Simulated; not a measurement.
# FeSnCu2Se4, ωPBEh: a self-consistent calculation at fixed positions

Program: an electronic-structure code (development build), plane waves with its own PAW datasets. The cell is a known structure type with other elements put in, at an estimated volume. It was generated, and needn't be a real material.

## Input

Lengths are in Å, energies in eV and positions fractional. Keys for the starting density, mixing and convergence are left out.

```yaml
crystal:
  lattice:
    - [0.0, 5.6477, 0.0]
    - [5.6477, 0.0, 0.0]
    - [2.82385, 2.82385, -5.546848]
  atoms:
    - { symbol: Fe, position: [0.0, 0.0, 0.0] }
    - { symbol: Sn, position: [0.5, 0.5, 0.0] }
    - { symbol: Cu, position: [0.25, 0.75, 0.5] }
    - { symbol: Cu, position: [0.75, 0.25, 0.5] }
    - { symbol: Se, position: [0.377, 0.377, 0.736] }
    - { symbol: Se, position: [0.623, 0.113, 0.264] }
    - { symbol: Se, position: [0.887, 0.887, 0.736] }
    - { symbol: Se, position: [0.113, 0.623, 0.264] }
kpoints:
  mp_grid: { grid: [2, 2, 2], shift: [0, 0, 0] }
magnetization:
  spin_polarized: false
scf:
  occupations: { method: fermi_dirac }
hamiltonian:
  pseudopotentials: { kind: paw }
  xc: wpbeh
basis:
  ecutwfc: 420
```

## Result

The hybrid ran on the mesh above. Its free energy and density were then corrected to a 4×4×3 mesh, by adding the change that a PBE run showed between the two meshes.

- Free energy: -45634.8092 eV per cell, -5704.3512 eV per atom (its zero depends on the PAW datasets)
- Valence electrons: 132
- k-points at the start of the run: 4
- Spin: not polarised

Electrons near each atom are the smooth valence density's integral over a sphere (radii in Å: Fe 1.40, Sn 1.40, Cu 1.40, Se 1.40). The spheres may overlap, only waves up to 11 Å⁻¹ are summed, and the values aren't ionic charges.

| Atom | Electrons |
|---|---|
| Fe 1 | 15.48 |
| Sn 2 | 12.37 |
| Cu 3 | 18.68 |
| Cu 4 | 18.68 |
| Se 5 | 15.16 |
| Se 6 | 15.16 |
| Se 7 | 15.16 |
| Se 8 | 15.16 |

Long-wave Fourier components of the smooth valence density, as its integral over the cell times exp(-iG·r), in electrons:

| h k l | d, Å | Re | Im |
|---|---|---|---|
| 0 0 1 | 5.547 | -14.0 | 0.00 |
| 0 1 0 | 5.033 | 4.07 | 0.00 |
| 0 1 1 | 5.033 | 4.07 | 0.00 |
| 1 0 0 | 5.033 | 4.07 | 0.00 |
| 1 0 1 | 5.033 | 4.07 | 0.00 |
| 1 1 1 | 3.994 | -9.59 | 0.00 |
| 1 -1 0 | 3.994 | -9.59 | 0.00 |
| 1 1 0 | 3.241 | 50.7 | 45.4 |
| 1 1 2 | 3.241 | 50.7 | -45.4 |
| 1 -1 1 | 3.241 | 50.7 | 45.4 |
| 1 -1 -1 | 3.241 | 50.7 | -45.4 |
| 0 1 2 | 3.094 | 2.25 | 0.00 |
| 0 1 -1 | 3.094 | 2.25 | 0.00 |
| 1 0 2 | 3.094 | 2.25 | 0.00 |

This state isn't known to be the ground state.
